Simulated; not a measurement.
# Ti2Mn2O6, a composed functional: a self-consistent calculation at fixed positions

Program: an electronic-structure code (development build), plane waves with its own PAW datasets. The cell is a known structure type with other elements put in, at an estimated volume. It was generated, and needn't be a real material.

## Input

Lengths are in Å, energies in eV and positions fractional. Keys for the starting density, mixing and convergence are left out.

```yaml
crystal:
  lattice:
    - [2.6240552, 4.54499511, 0.0]
    - [-2.6240552, 4.54499511, 0.0]
    - [0.0, -3.02999337, 4.8386433]
  atoms:
    - { symbol: Ti, position: [0.3565, 0.3565, 0.0695] }
    - { symbol: Ti, position: [0.6435, 0.6435, 0.9305] }
    - { symbol: Mn, position: [0.14696, 0.14696, 0.44088] }
    - { symbol: Mn, position: [0.85304, 0.85304, 0.55912] }
    - { symbol: O, position: [0.56343, 0.95053, 0.73437] }
    - { symbol: O, position: [0.22041, 0.56343, 0.73437] }
    - { symbol: O, position: [0.95053, 0.22041, 0.73437] }
    - { symbol: O, position: [0.43657, 0.04947, 0.26563] }
    - { symbol: O, position: [0.77959, 0.43657, 0.26563] }
    - { symbol: O, position: [0.04947, 0.77959, 0.26563] }
kpoints:
  mp_grid: { grid: [4, 4, 4], shift: [0.0, 0.0, 0.0] }
magnetization:
  spin_polarized: false
scf:
  occupations: { method: gaussian, width: 0.0175 }
  lower_state_search: "off"
hamiltonian:
  pseudopotentials: { kind: paw }
  xc: { exchange: b88, correlation: lyp }
basis:
  ecutwfc: 420
```

## Result

- Free energy: -16245.5394 eV per cell, -1624.5539 eV per atom (its zero depends on the PAW datasets)
- Energy extrapolated to zero smearing: -16245.5373 eV per cell
- Valence electrons: 90
- k-points at the start of the run: 14
- Spin: not polarised

Electrons near each atom are the smooth valence density's integral over a sphere (radii in Å: Ti 1.40, Mn 1.40, O 0.95). The spheres may overlap, only waves up to 11 Å⁻¹ are summed, and the values aren't ionic charges.

| Atom | Electrons |
|---|---|
| Ti 1 | 10.80 |
| Ti 2 | 10.80 |
| Mn 3 | 15.00 |
| Mn 4 | 15.00 |
| O 5 | 5.66 |
| O 6 | 5.66 |
| O 7 | 5.66 |
| O 8 | 5.66 |
| O 9 | 5.66 |
| O 10 | 5.66 |

Long-wave Fourier components of the smooth valence density, as its integral over the cell times exp(-iG·r), in electrons:

| h k l | d, Å | Re | Im |
|---|---|---|---|
| 0 0 1 | 4.839 | -9.67 | 0.00 |
| 1 0 0 | 4.337 | 5.89 | 0.00 |
| 0 1 0 | 4.337 | 5.89 | 0.00 |
| 1 1 -1 | 4.337 | 5.89 | 0.00 |
| 1 0 -1 | 3.852 | -13.4 | 0.00 |
| 0 1 -1 | 3.852 | -13.4 | 0.00 |
| 1 1 0 | 3.852 | -13.4 | 0.00 |
| 1 0 1 | 2.836 | -26.9 | 0.00 |
| 0 1 1 | 2.836 | -26.9 | 0.00 |
| 1 1 -2 | 2.836 | -26.9 | 0.00 |
| 1 -1 0 | 2.624 | 20.2 | 0.00 |
| 2 1 -1 | 2.624 | 20.2 | 0.00 |
| 1 2 -1 | 2.624 | 20.2 | 0.00 |
| 1 0 -2 | 2.447 | -0.45 | 0.00 |

This state isn't known to be the ground state.
